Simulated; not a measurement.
# Cs, HSE06: a self-consistent calculation at fixed positions

Program: an electronic-structure code (development build), plane waves with its own PAW datasets. The system is an isolated atom, molecule or cluster in a periodic box.

## Input

Lengths are in Å, energies in eV and positions fractional. Keys for the starting density, mixing and convergence are left out.

```yaml
crystal:
  lattice:
    - [8.535037, 0.0, 0.0]
    - [0.0, 8.712066, 0.0]
    - [0.0, 0.0, 8.880744]
  atoms:
    - { symbol: Cs, position: [0.5, 0.5, 0.5], spin: 1.0 }
kpoints:
  mp_grid: { grid: [1, 1, 1], shift: [0, 0, 0] }
magnetization:
  spin_polarized: true
scf:
  occupations: { method: gaussian, width: 0.0398 }
hamiltonian:
  pseudopotentials: { kind: paw }
  xc: hse06
basis:
  ecutwfc: 420
```

## Result

- Free energy: -5675.3618 eV per cell, -5675.3618 eV per atom (its zero depends on the PAW datasets)
- Valence electrons: 9
- k-points at the start of the run: 1
- Spin: collinear
- Total spin moment of the cell: about 1.0 μB

Electrons near each atom are the smooth valence density's integral over a sphere (radii in Å: Cs 1.40). The spheres may overlap, only waves up to 11 Å⁻¹ are summed, and the values aren't ionic charges. The spin moments are the program's own, from other spheres that don't overlap.

| Atom | Electrons | Spin moment, μB |
|---|---|---|
| Cs 1 | 6.66 | 0.69 |

Long-wave Fourier components of the smooth valence density, as its integral over the cell times exp(-iG·r), in electrons:

| h k l | d, Å | Re | Im |
|---|---|---|---|
| 0 0 1 | 8.881 | -7.52 | 0.00 |
| 0 1 0 | 8.712 | -7.46 | 0.00 |
| 1 0 0 | 8.535 | -7.39 | 0.00 |
| 0 1 1 | 6.219 | 6.51 | 0.00 |
| 0 1 -1 | 6.219 | 6.51 | 0.00 |
| 1 0 1 | 6.154 | 6.46 | 0.00 |
| 1 0 -1 | 6.154 | 6.46 | 0.00 |
| 1 1 0 | 6.097 | 6.42 | 0.00 |
| 1 -1 0 | 6.097 | 6.42 | 0.00 |
| 1 1 1 | 5.026 | -5.70 | 0.00 |
| 1 1 -1 | 5.026 | -5.70 | 0.00 |
| 1 -1 1 | 5.026 | -5.70 | 0.00 |
| 1 -1 -1 | 5.026 | -5.70 | 0.00 |
| 0 0 2 | 4.440 | 5.20 | 0.00 |

This state isn't known to be the ground state.
